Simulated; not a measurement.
# Ho2Cs2Se6Zn2, r2SCAN: a self-consistent calculation at fixed positions

Program: an electronic-structure code (development build), plane waves with its own PAW datasets. The cell is a known structure type with other elements put in, at an estimated volume. It was generated, and needn't be a real material.

## Input

Lengths are in Å, energies in eV and positions fractional. Keys for the starting density, mixing and convergence are left out.

```yaml
crystal:
  lattice:
    - [4.116264, 0.0, 0.0]
    - [2.058132, -7.936146, 0.0]
    - [0.0, 0.0, -10.850328]
  atoms:
    - { symbol: Ho, position: [0.0, 0.0, 0.0] }
    - { symbol: Ho, position: [0.0, 0.0, 0.5] }
    - { symbol: Cs, position: [0.7413, 0.5174, 0.75] }
    - { symbol: Cs, position: [0.2587, 0.4826, 0.25] }
    - { symbol: Se, position: [0.38229, 0.23542, 0.94409] }
    - { symbol: Se, position: [0.61771, 0.76458, 0.44409] }
    - { symbol: Se, position: [0.61771, 0.76458, 0.05591] }
    - { symbol: Se, position: [0.38229, 0.23542, 0.55591] }
    - { symbol: Se, position: [0.05456, 0.89088, 0.75] }
    - { symbol: Se, position: [0.94544, 0.10912, 0.25] }
    - { symbol: Zn, position: [0.45985, 0.0803, 0.75] }
    - { symbol: Zn, position: [0.54015, 0.9197, 0.25] }
kpoints:
  mp_grid: { grid: [5, 3, 2], shift: [0.5, 0.0, 0.0] }
magnetization:
  spin_polarized: false
scf:
  occupations: { method: fermi_dirac }
  lower_state_search: standard
hamiltonian:
  pseudopotentials: { kind: paw }
  xc: r2scan
basis:
  ecutwfc: 500
```

## Result

- Free energy: -73566.7454 eV per cell, -6130.5621 eV per atom (its zero depends on the PAW datasets)
- Energy extrapolated to zero smearing: -73566.3920 eV per cell
- Valence electrons: 180
- k-points at the start of the run: 16
- Spin: not polarised

Electrons near each atom are the smooth valence density's integral over a sphere (radii in Å: Ho 1.40, Cs 1.40, Se 1.40, Zn 1.40). The spheres may overlap, only waves up to 11 Å⁻¹ are summed, and the values aren't ionic charges.

| Atom | Electrons |
|---|---|
| Ho 1 | 18.83 |
| Ho 2 | 18.83 |
| Cs 3 | 6.68 |
| Cs 4 | 6.68 |
| Se 5 | 15.12 |
| Se 6 | 15.12 |
| Se 7 | 15.12 |
| Se 8 | 15.12 |
| Se 9 | 15.15 |
| Se 10 | 15.15 |
| Zn 11 | 11.32 |
| Zn 12 | 11.32 |

Long-wave Fourier components of the smooth valence density, as its integral over the cell times exp(-iG·r), in electrons:

| h k l | d, Å | Re | Im |
|---|---|---|---|
| 0 1 0 | 7.936 | 72.3 | 0.00 |
| 0 1 1 | 6.406 | 10.6 | 0.00 |
| 0 1 -1 | 6.406 | -10.6 | 0.00 |
| 0 0 2 | 5.425 | 17.3 | 0.00 |
| 0 1 2 | 4.479 | 9.35 | 0.00 |
| 0 1 -2 | 4.479 | 9.35 | 0.00 |
| 1 0 0 | 3.985 | -1.08 | 0.00 |
| 1 1 0 | 3.985 | -1.08 | 0.00 |
| 0 2 0 | 3.968 | 5.58 | 0.00 |
| 1 0 1 | 3.740 | 15.9 | 0.00 |
| 1 0 -1 | 3.740 | -15.9 | 0.00 |
| 1 1 1 | 3.740 | -15.9 | 0.00 |
| 1 1 -1 | 3.740 | 15.9 | 0.00 |
| 0 2 1 | 3.727 | -3.55 | 0.00 |

This state isn't known to be the ground state.
